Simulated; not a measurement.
# O3PbTi, a composed functional: a self-consistent calculation at fixed positions

Program: an electronic-structure code (development build), plane waves with its own PAW datasets. The cell is strained, with displaced atoms. It was generated, and needn't be a real material.

## Input

Lengths are in Å, energies in eV and positions fractional. Keys for the starting density, mixing and convergence are left out.

```yaml
crystal:
  lattice:
    - [3.91691902, 0.02862928, -0.03703591]
    - [0.02862928, 3.89906061, 0.06773714]
    - [-0.03922644, 0.07174352, 4.05414604]
  atoms:
    - { symbol: O, position: [0.50984858, 0.99037399, 0.62428416] }
    - { symbol: O, position: [0.98106783, 0.51176563, 0.62418944] }
    - { symbol: O, position: [0.49079956, 0.48436398, 0.13480558] }
    - { symbol: Pb, position: [0.99179916, 0.0132569, 0.0010058] }
    - { symbol: Ti, position: [0.50004566, 0.49171664, 0.52363039], spin: 1.0 }
kpoints:
  mp_grid: { grid: [3, 3, 3], shift: [0, 0, 0] }
magnetization:
  spin_polarized: true
scf:
  occupations: { method: fermi_dirac, width: 0.0639 }
hamiltonian:
  pseudopotentials: { kind: paw }
  xc: { exchange: pbesol, correlation: pbesol, exx: { coeff: 0.055 } }
basis:
  ecutwfc: 420
```

## Result

The hybrid ran on the mesh above. Its free energy and density were then corrected to a 5×5×5 mesh, by adding the change that a PBEsol run showed between the two meshes.

- Free energy: -15927.0718 eV per cell, -3185.4144 eV per atom (its zero depends on the PAW datasets)
- Valence electrons: 44
- k-points at the start of the run: 14
- Spin: collinear, with every site's spin moment under 0.01 μB

Electrons near each atom are the smooth valence density's integral over a sphere (radii in Å: O 0.95, Pb 1.40, Ti 1.40). The spheres may overlap, only waves up to 11 Å⁻¹ are summed, and the values aren't ionic charges.

| Atom | Electrons |
|---|---|
| O 1 | 5.70 |
| O 2 | 5.70 |
| O 3 | 5.87 |
| Pb 4 | 11.87 |
| Ti 5 | 12.78 |

Long-wave Fourier components of the smooth valence density, as the integral over the cell of the density times exp(-iG·r), in electrons:

| h k l | d, Å | Re | Im |
|---|---|---|---|
| 0 0 1 | 4.052 | -3.08 | 4.60 |
| 1 0 0 | 3.916 | -4.37 | 1.12 |
| 0 1 0 | 3.897 | -4.32 | -1.02 |
| 0 1 1 | 2.860 | 10.4 | 1.25 |
| 1 0 -1 | 2.844 | 11.8 | -2.51 |
| 1 0 1 | 2.789 | 10.1 | 1.73 |
| 1 1 0 | 2.784 | 9.30 | 0.60 |
| 0 1 -1 | 2.760 | 11.3 | -2.99 |
| 1 -1 0 | 2.742 | 9.26 | 0.06 |
| 1 -1 -1 | 2.312 | 7.10 | 8.12 |
| 1 1 1 | 2.307 | 7.78 | -7.01 |
| 1 1 -1 | 2.282 | 6.67 | 6.95 |
| 1 -1 1 | 2.231 | 6.96 | -5.67 |
| 0 0 2 | 2.026 | 8.62 | -10.7 |

This state isn't known to be the ground state. A hybrid can settle in a wrong state on a partly filled d or f shell, so these values are doubtful.
